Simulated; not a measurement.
# Ir2As4, RPBE: a self-consistent calculation at fixed positions

Program: an electronic-structure code (development build), plane waves with its own PAW datasets. The cell is a crystal's, with a point defect. It was generated, and needn't be a real material.

## Input

Lengths are in Å, energies in eV and positions fractional. Keys for the starting density, mixing and convergence are left out.

```yaml
crystal:
  lattice:
    - [5.486339, -0.00019, 0.000413]
    - [-0.000216, 6.249103, -0.000488]
    - [0.000226, -0.000234, 3.001984]
  atoms:
    - { symbol: Ir, position: [0.992958, 0.977962, 0.017757] }
    - { symbol: As, position: [0.48575, 0.499613, 0.516582] }
    - { symbol: As, position: [0.165131, 0.35034, 0.959091] }
    - { symbol: As, position: [0.833329, 0.631395, 0.972069] }
    - { symbol: Ir, position: [0.658704, 0.136976, 0.489907] }
    - { symbol: As, position: [0.305, 0.866766, 0.503614] }
kpoints:
  mp_grid: { grid: [4, 3, 6], shift: [0.0, 0.0, 0.5] }
magnetization:
  spin_polarized: false
scf:
  occupations: { method: fermi_dirac }
  lower_state_search: "off"
hamiltonian:
  pseudopotentials: { kind: paw }
  xc: rpbe
basis:
  ecutwfc: 420
```

## Result

- Free energy: -43342.7486 eV per cell, -7223.7914 eV per atom (its zero depends on the PAW datasets)
- Energy extrapolated to zero smearing: -43342.6978 eV per cell
- Valence electrons: 94
- k-points at the start of the run: 36
- Spin: not polarised

Electrons near each atom are the smooth valence density's integral over a sphere (radii in Å: Ir 1.40, As 1.40). The spheres may overlap, only waves up to 11 Å⁻¹ are summed, and the values aren't ionic charges.

| Atom | Electrons |
|---|---|
| Ir 1 | 16.40 |
| As 2 | 14.44 |
| As 3 | 14.19 |
| As 4 | 14.29 |
| Ir 5 | 15.97 |
| As 6 | 14.40 |

Long-wave Fourier components of the smooth valence density, as its integral over the cell times exp(-iG·r), in electrons:

| h k l | d, Å | Re | Im |
|---|---|---|---|
| 0 1 0 | 6.249 | 3.02 | -0.30 |
| 1 0 0 | 5.486 | 2.25 | -0.66 |
| 1 -1 0 | 4.123 | 9.07 | -3.41 |
| 1 1 0 | 4.123 | 9.99 | 3.65 |
| 0 2 0 | 3.125 | 13.7 | 2.48 |
| 0 0 1 | 3.002 | -0.42 | 3.80 |
| 2 0 0 | 2.743 | -1.94 | 0.06 |
| 1 -2 0 | 2.715 | -33.3 | -2.88 |
| 1 2 0 | 2.715 | 30.2 | 5.05 |
| 0 1 -1 | 2.706 | -5.79 | 5.23 |
| 0 1 1 | 2.706 | -5.25 | -4.12 |
| 1 0 1 | 2.634 | 35.8 | 3.04 |
| 1 0 -1 | 2.633 | 33.0 | 2.45 |
| 2 -1 0 | 2.512 | 19.9 | -1.42 |

This state isn't known to be the ground state.
